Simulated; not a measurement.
# Mn2Sn2O6, PBE: a self-consistent calculation at fixed positions

Program: an electronic-structure code (development build), plane waves with its own PAW datasets. The cell is strained, with displaced atoms. It was generated, and needn't be a real material.

## Input

Lengths are in Å, energies in eV and positions fractional. Keys for the starting density, mixing and convergence are left out.

```yaml
crystal:
  lattice:
    - [0.07669, -3.237604, 4.521314]
    - [2.274014, -1.659594, -4.363302]
    - [3.375959, 1.794388, 4.555288]
  atoms:
    - { symbol: Mn, position: [0.700988, 0.422809, 0.067031] }
    - { symbol: Mn, position: [0.392132, 0.737521, 0.943348] }
    - { symbol: Sn, position: [0.89909, 0.204496, 0.450113] }
    - { symbol: Sn, position: [0.182616, 0.895986, 0.575007] }
    - { symbol: O, position: [0.044036, 0.620873, 0.762537] }
    - { symbol: O, position: [0.42251, 0.230469, 0.733113] }
    - { symbol: O, position: [0.742109, 0.999512, 0.760561] }
    - { symbol: O, position: [0.93731, 0.384567, 0.185402] }
    - { symbol: O, position: [0.585323, 0.742357, 0.246443] }
    - { symbol: O, position: [0.266839, 0.087133, 0.322767] }
kpoints:
  mp_grid: { grid: [4, 4, 4], shift: [0.0, 0.5, 0.0] }
magnetization:
  spin_polarized: false
scf:
  occupations: { method: fermi_dirac }
  lower_state_search: "off"
hamiltonian:
  pseudopotentials: { kind: paw }
  xc: pbe
basis:
  ecutwfc: 420
```

## Result

- Free energy: -23242.5037 eV per cell, -2324.2504 eV per atom (its zero depends on the PAW datasets)
- Energy extrapolated to zero smearing: -23242.2944 eV per cell
- Valence electrons: 94
- k-points at the start of the run: 32
- Spin: not polarised

Electrons near each atom are the smooth valence density's integral over a sphere (radii in Å: Mn 1.40, Sn 1.40, O 0.95). The spheres may overlap, only waves up to 11 Å⁻¹ are summed, and the values aren't ionic charges.

| Atom | Electrons |
|---|---|
| Mn 1 | 15.19 |
| Mn 2 | 14.22 |
| Sn 3 | 12.39 |
| Sn 4 | 13.39 |
| O 5 | 5.74 |
| O 6 | 5.83 |
| O 7 | 5.65 |
| O 8 | 5.62 |
| O 9 | 5.68 |
| O 10 | 5.70 |

Long-wave Fourier components of the smooth valence density, as its integral over the cell times exp(-iG·r), in electrons:

| h k l | d, Å | Re | Im |
|---|---|---|---|
| 0 0 1 | 4.970 | 3.53 | 1.79 |
| 1 0 0 | 4.649 | -0.74 | 1.52 |
| 1 -1 1 | 4.464 | -3.61 | -3.08 |
| 0 1 0 | 4.245 | 1.64 | 0.27 |
| 1 0 1 | 4.004 | -8.59 | 7.58 |
| 0 1 -1 | 3.977 | -12.6 | 1.90 |
| 1 -1 0 | 3.869 | -16.9 | -2.97 |
| 1 0 -1 | 3.000 | -26.9 | 9.51 |
| 1 -1 2 | 2.955 | -27.4 | 1.62 |
| 0 1 1 | 2.787 | -27.5 | 15.4 |
| 2 -1 1 | 2.777 | 28.7 | -6.50 |
| 1 1 0 | 2.704 | 14.8 | -21.3 |
| 1 -2 1 | 2.591 | 10.5 | 12.8 |
| 0 1 -2 | 2.566 | 0.72 | -5.68 |

This state isn't known to be the ground state.
